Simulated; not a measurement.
# Tl4Ga4Se8, r2SCAN: a self-consistent calculation at fixed positions

Program: an electronic-structure code (development build), plane waves with its own PAW datasets. The cell is a slab in vacuum. It was generated, and needn't be a real material.

## Input

Lengths are in Å, energies in eV and positions fractional. Keys for the starting density, mixing and convergence are left out.

```yaml
crystal:
  lattice:
    - [6.53225, 0.0, 0.0]
    - [-3.214087, 5.479132, 0.0]
    - [0.0, 0.0, 26.52473872]
  atoms:
    - { symbol: Tl, position: [0.00772, 0.431952, 0.35514189] }
    - { symbol: Tl, position: [0.039431, 0.980631, 0.56387565] }
    - { symbol: Tl, position: [0.00981, 0.935965, 0.35539779] }
    - { symbol: Tl, position: [0.019539, 0.450736, 0.57176129] }
    - { symbol: Ga, position: [0.498977, 0.151265, 0.46647885] }
    - { symbol: Ga, position: [0.527203, 0.660641, 0.67638443] }
    - { symbol: Ga, position: [0.505263, 0.675743, 0.45488749] }
    - { symbol: Ga, position: [0.498311, 0.168947, 0.67954444] }
    - { symbol: Se, position: [0.853612, 0.071063, 0.45698113] }
    - { symbol: Se, position: [0.817695, 0.608461, 0.6774036] }
    - { symbol: Se, position: [0.506366, 0.436258, 0.39982668] }
    - { symbol: Se, position: [0.516322, 0.916621, 0.61791877] }
    - { symbol: Se, position: [0.181168, 0.779284, 0.45531079] }
    - { symbol: Se, position: [0.224827, 0.265073, 0.6693454] }
    - { symbol: Se, position: [0.528962, 0.951352, 0.32045556] }
    - { symbol: Se, position: [0.525037, 0.449352, 0.52620483] }
kpoints:
  mp_grid: { grid: [3, 4, 1], shift: [0.5, 0.5, 0.0] }
magnetization:
  spin_polarized: false
scf:
  occupations: { method: fermi_dirac }
  lower_state_search: "off"
hamiltonian:
  pseudopotentials: { kind: paw }
  xc: r2scan
efield:
  axis: 3
  dipole_correction: true
  amplitude: 0.037
basis:
  ecutwfc: 500
```

## Result

- Free energy: -104824.2238 eV per cell, -6551.5140 eV per atom (its zero depends on the PAW datasets)
- Energy extrapolated to zero smearing: -104824.0978 eV per cell
- Valence electrons: 232
- k-points at the start of the run: 6
- Spin: not polarised

Electrons near each atom are the smooth valence density's integral over a sphere (radii in Å: Tl 1.40, Ga 1.40, Se 1.40). The spheres may overlap, only waves up to 11 Å⁻¹ are summed, and the values aren't ionic charges.

| Atom | Electrons |
|---|---|
| Tl 1 | 11.15 |
| Tl 2 | 11.21 |
| Tl 3 | 11.15 |
| Tl 4 | 11.14 |
| Ga 5 | 12.18 |
| Ga 6 | 12.56 |
| Ga 7 | 12.47 |
| Ga 8 | 12.24 |
| Se 9 | 15.05 |
| Se 10 | 15.28 |
| Se 11 | 15.28 |
| Se 12 | 15.16 |
| Se 13 | 15.14 |
| Se 14 | 15.27 |
| Se 15 | 14.74 |
| Se 16 | 15.11 |

Long-wave Fourier components of the smooth valence density, as the integral over the cell of the density times exp(-iG·r), in electrons:

| h k l | d, Å | Re | Im |
|---|---|---|---|
| 0 0 1 | 26.525 | -168 | 16.3 |
| 0 0 2 | 13.262 | 36.7 | -5.38 |
| 0 0 3 | 8.842 | 45.8 | -26.2 |
| 0 0 4 | 6.631 | -29.8 | 45.9 |
| 1 0 0 | 5.634 | -37.5 | 1.30 |
| 1 -1 0 | 5.588 | 11.4 | -2.24 |
| 1 0 1 | 5.511 | 24.8 | -9.08 |
| 1 0 -1 | 5.511 | 23.8 | 10.8 |
| 0 1 0 | 5.479 | 3.85 | 2.43 |
| 1 -1 1 | 5.468 | 1.34 | 17.8 |
| 1 -1 -1 | 5.468 | -19.9 | -16.5 |
| 0 1 1 | 5.366 | 2.91 | -16.0 |
| 0 1 -1 | 5.366 | -7.27 | 12.7 |
| 0 0 5 | 5.305 | -29.1 | -34.3 |

This state isn't known to be the ground state.
